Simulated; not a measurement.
# Na4Be2, r2SCAN: a self-consistent calculation at fixed positions

Program: an electronic-structure code (development build), plane waves with its own PAW datasets. The cell is a known structure type with other elements put in, then strained and with its atoms displaced. It was generated, and needn't be a real material.

## Input

Lengths are in Å, energies in eV and positions fractional. Keys for the starting density, mixing and convergence are left out.

```yaml
crystal:
  lattice:
    - [4.002314, 0.089464, 0.069263]
    - [-1.923679, 3.353228, 0.010134]
    - [0.155774, 0.116255, 9.086902]
  atoms:
    - { symbol: Na, position: [0.338929, 0.670553, 0.245091] }
    - { symbol: Na, position: [0.664053, 0.329533, 0.755203] }
    - { symbol: Be, position: [0.318261, 0.644502, 0.740578] }
    - { symbol: Be, position: [0.674878, 0.344433, 0.2459] }
    - { symbol: Na, position: [0.983015, 0.98378, 0.003707] }
    - { symbol: Na, position: [0.001054, 0.990063, 0.494597] }
kpoints:
  mp_grid: { grid: [5, 5, 2], shift: [0.0, 0.0, 0.5] }
magnetization:
  spin_polarized: false
scf:
  occupations: { method: cold, width: 0.0335 }
  lower_state_search: "off"
hamiltonian:
  pseudopotentials: { kind: paw }
  xc: r2scan
basis:
  ecutwfc: 500
```

## Result

- Free energy: -6134.3156 eV per cell, -1022.3859 eV per atom (its zero depends on the PAW datasets)
- Energy extrapolated to zero smearing: -6134.3145 eV per cell
- Valence electrons: 40
- k-points at the start of the run: 25
- Spin: not polarised

Electrons near each atom are the smooth valence density's integral over a sphere (radii in Å: Na 1.40, Be 1.31). The spheres may overlap, only waves up to 11 Å⁻¹ are summed, and the values aren't ionic charges.

| Atom | Electrons |
|---|---|
| Na 1 | 8.60 |
| Na 2 | 8.58 |
| Be 3 | 1.46 |
| Be 4 | 1.49 |
| Na 5 | 8.29 |
| Na 6 | 8.28 |

Long-wave Fourier components of the smooth valence density, as its integral over the cell times exp(-iG·r), in electrons:

| h k l | d, Å | Re | Im |
|---|---|---|---|
| 0 0 1 | 9.081 | 0.48 | -0.50 |
| 0 0 2 | 4.540 | -2.30 | -0.01 |
| 1 0 0 | 3.514 | 6.11 | 0.76 |
| 0 1 0 | 3.395 | 6.46 | 1.10 |
| 1 -1 0 | 3.380 | 6.40 | -0.39 |
| 1 0 1 | 3.325 | -10.7 | 0.58 |
| 1 0 -1 | 3.231 | 10.2 | 1.09 |
| 0 1 1 | 3.206 | 10.7 | -0.20 |
| 1 -1 1 | 3.184 | 10.4 | -0.03 |
| 0 1 -1 | 3.154 | -11.2 | 0.64 |
| 1 -1 -1 | 3.151 | -10.8 | 0.93 |
| 0 0 3 | 3.027 | -1.22 | -1.13 |
| 1 0 2 | 2.838 | 19.3 | 0.74 |
| 0 1 2 | 2.752 | 19.9 | 1.22 |

This state isn't known to be the ground state.
